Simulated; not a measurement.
# Na2Ta2Ge2F10, r2SCAN: a self-consistent calculation at fixed positions

Program: an electronic-structure code (development build), plane waves with its own PAW datasets. The cell is a known structure type with other elements put in, then strained and with its atoms displaced. It was generated, and needn't be a real material.

## Input

Lengths are in Å, energies in eV and positions fractional. Keys for the starting density, mixing and convergence are left out.

```yaml
crystal:
  lattice:
    - [3.606975, 4.775822, -0.107263]
    - [3.542439, -4.726305, 0.059857]
    - [3.299266, 0.148448, -7.309905]
  atoms:
    - { symbol: Na, position: [0.338433, 0.685194, 0.254323] }
    - { symbol: Na, position: [0.645147, 0.308612, 0.753068] }
    - { symbol: Ta, position: [0.010205, 0.999409, 0.003311] }
    - { symbol: Ta, position: [0.007388, 0.003095, 0.496011] }
    - { symbol: Ge, position: [0.314255, 0.687581, 0.74599] }
    - { symbol: Ge, position: [0.700898, 0.319763, 0.250994] }
    - { symbol: F, position: [0.08602, 0.938011, 0.249336] }
    - { symbol: F, position: [0.937311, 0.0817, 0.748492] }
    - { symbol: F, position: [0.633859, 0.750722, 0.585468] }
    - { symbol: F, position: [0.224385, 0.358669, 0.911291] }
    - { symbol: F, position: [0.387882, 0.255249, 0.385007] }
    - { symbol: F, position: [0.734193, 0.631521, 0.094821] }
    - { symbol: F, position: [0.308258, 0.911345, 0.878388] }
    - { symbol: F, position: [0.111518, 0.692181, 0.602435] }
    - { symbol: F, position: [0.663097, 0.081728, 0.119477] }
    - { symbol: F, position: [0.878199, 0.300412, 0.37447] }
kpoints:
  mp_grid: { grid: [4, 4, 3], shift: [0.0, 0.5, 0.0] }
magnetization:
  spin_polarized: false
scf:
  occupations: { method: gaussian, width: 0.1011 }
  lower_state_search: "off"
hamiltonian:
  pseudopotentials: { kind: paw }
  xc: r2scan
basis:
  ecutwfc: 500
```

## Result

- Free energy: -39565.5274 eV per cell, -2472.8455 eV per atom (its zero depends on the PAW datasets)
- Energy extrapolated to zero smearing: -39565.4703 eV per cell
- Valence electrons: 142
- k-points at the start of the run: 24
- Spin: not polarised

Electrons near each atom are the smooth valence density's integral over a sphere (radii in Å: Na 1.40, Ta 1.40, Ge 1.40, F 0.96). The spheres may overlap, only waves up to 11 Å⁻¹ are summed, and the values aren't ionic charges.

| Atom | Electrons |
|---|---|
| Na 1 | 8.20 |
| Na 2 | 8.17 |
| Ta 3 | 11.40 |
| Ta 4 | 11.34 |
| Ge 5 | 13.68 |
| Ge 6 | 14.63 |
| F 7 | 6.78 |
| F 8 | 6.75 |
| F 9 | 6.79 |
| F 10 | 6.81 |
| F 11 | 6.83 |
| F 12 | 6.78 |
| F 13 | 6.81 |
| F 14 | 6.77 |
| F 15 | 6.76 |
| F 16 | 6.88 |

Long-wave Fourier components of the smooth valence density, as its integral over the cell times exp(-iG·r), in electrons:

| h k l | d, Å | Re | Im |
|---|---|---|---|
| 0 0 1 | 7.285 | -0.35 | -2.41 |
| 0 1 0 | 5.367 | 14.5 | -0.84 |
| 1 0 0 | 5.357 | 9.71 | -1.52 |
| 1 0 1 | 5.342 | 15.6 | -0.30 |
| 0 1 1 | 5.204 | -12.0 | -1.23 |
| 1 -1 0 | 4.749 | -1.77 | -1.15 |
| 1 -1 1 | 4.043 | -12.5 | 0.10 |
| 1 -1 -1 | 3.916 | 15.0 | -0.67 |
| 0 1 -1 | 3.775 | 19.0 | -2.06 |
| 1 0 -1 | 3.719 | -20.2 | -1.32 |
| 1 0 2 | 3.703 | 40.6 | 1.20 |
| 0 0 2 | 3.642 | -20.4 | 0.65 |
| 0 1 2 | 3.608 | 40.3 | 3.68 |
| 1 1 1 | 3.573 | -6.74 | -2.25 |

This state isn't known to be the ground state.
